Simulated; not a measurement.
# SbNaF6, r2SCAN: a self-consistent calculation at fixed positions

Program: an electronic-structure code (development build), plane waves with its own PAW datasets. The cell is strained, with displaced atoms. It was generated, and needn't be a real material.

## Input

Lengths are in Å, energies in eV and positions fractional. Keys for the starting density, mixing and convergence are left out.

```yaml
crystal:
  lattice:
    - [0.073617, 4.257005, 4.252936]
    - [4.285493, 0.036549, 4.290004]
    - [4.264718, 4.273298, 0.057324]
  atoms:
    - { symbol: Sb, position: [0.009301, 0.997912, 0.990974], spin: 0.125 }
    - { symbol: Na, position: [0.507086, 0.497648, 0.498172], spin: 0.125 }
    - { symbol: F, position: [0.803702, 0.213963, 0.219496], spin: 0.125 }
    - { symbol: F, position: [0.219215, 0.787106, 0.233568], spin: 0.125 }
    - { symbol: F, position: [0.215436, 0.783808, 0.773333], spin: 0.125 }
    - { symbol: F, position: [0.768023, 0.216761, 0.797783], spin: 0.125 }
    - { symbol: F, position: [0.20909, 0.230762, 0.791443], spin: 0.125 }
    - { symbol: F, position: [0.753625, 0.784046, 0.240097], spin: 0.125 }
kpoints:
  mp_grid: { grid: [4, 4, 4], shift: [0.5, 0.5, 0.5] }
magnetization:
  spin_polarized: true
scf:
  occupations: { method: fermi_dirac, width: 0.0587 }
hamiltonian:
  pseudopotentials: { kind: paw }
  xc: r2scan
basis:
  ecutwfc: 500
total_charge: -1.0
```

## Result

- Free energy: -12846.1611 eV per cell, -1605.7701 eV per atom (its zero depends on the PAW datasets)
- Energy extrapolated to zero smearing: -12846.1484 eV per cell
- Valence electrons: 67
- k-points at the start of the run: 32
- Spin: collinear
- Total spin moment of the cell: about 0.5 μB

Electrons near each atom are the smooth valence density's integral over a sphere (radii in Å: Sb 1.40, Na 1.40, F 0.96). The spheres may overlap, only waves up to 11 Å⁻¹ are summed, and the values aren't ionic charges. The spin moments are the program's own, from other spheres that don't overlap.

| Atom | Electrons | Spin moment, μB |
|---|---|---|
| Sb 1 | 14.63 | 0.06 |
| Na 2 | 8.31 | 0.00 |
| F 3 | 6.82 | 0.03 |
| F 4 | 6.80 | 0.04 |
| F 5 | 6.84 | 0.05 |
| F 6 | 6.83 | 0.03 |
| F 7 | 6.84 | 0.03 |
| F 8 | 6.78 | 0.04 |

Long-wave Fourier components of the smooth valence density, as its integral over the cell times exp(-iG·r), in electrons:

| h k l | d, Å | Re | Im |
|---|---|---|---|
| 1 1 1 | 4.963 | 8.92 | 0.05 |
| 0 1 0 | 4.907 | 11.7 | -0.01 |
| 0 0 1 | 4.875 | 10.6 | 0.04 |
| 1 0 0 | 4.850 | 11.1 | -0.21 |
| 1 0 1 | 4.247 | 31.5 | 0.17 |
| 1 1 0 | 4.242 | 31.3 | -1.86 |
| 0 1 1 | 4.237 | 31.5 | -2.63 |
| 1 2 1 | 3.032 | 5.40 | 0.35 |
| 1 1 2 | 3.018 | 5.40 | 1.00 |
| 2 1 1 | 3.008 | 5.02 | -2.44 |
| 0 1 -1 | 2.994 | 5.86 | -1.93 |
| 1 -1 0 | 2.981 | 6.22 | 0.86 |
| 1 0 -1 | 2.965 | 5.92 | -1.30 |
| 1 2 2 | 2.582 | -0.71 | 0.14 |

This state isn't known to be the ground state.
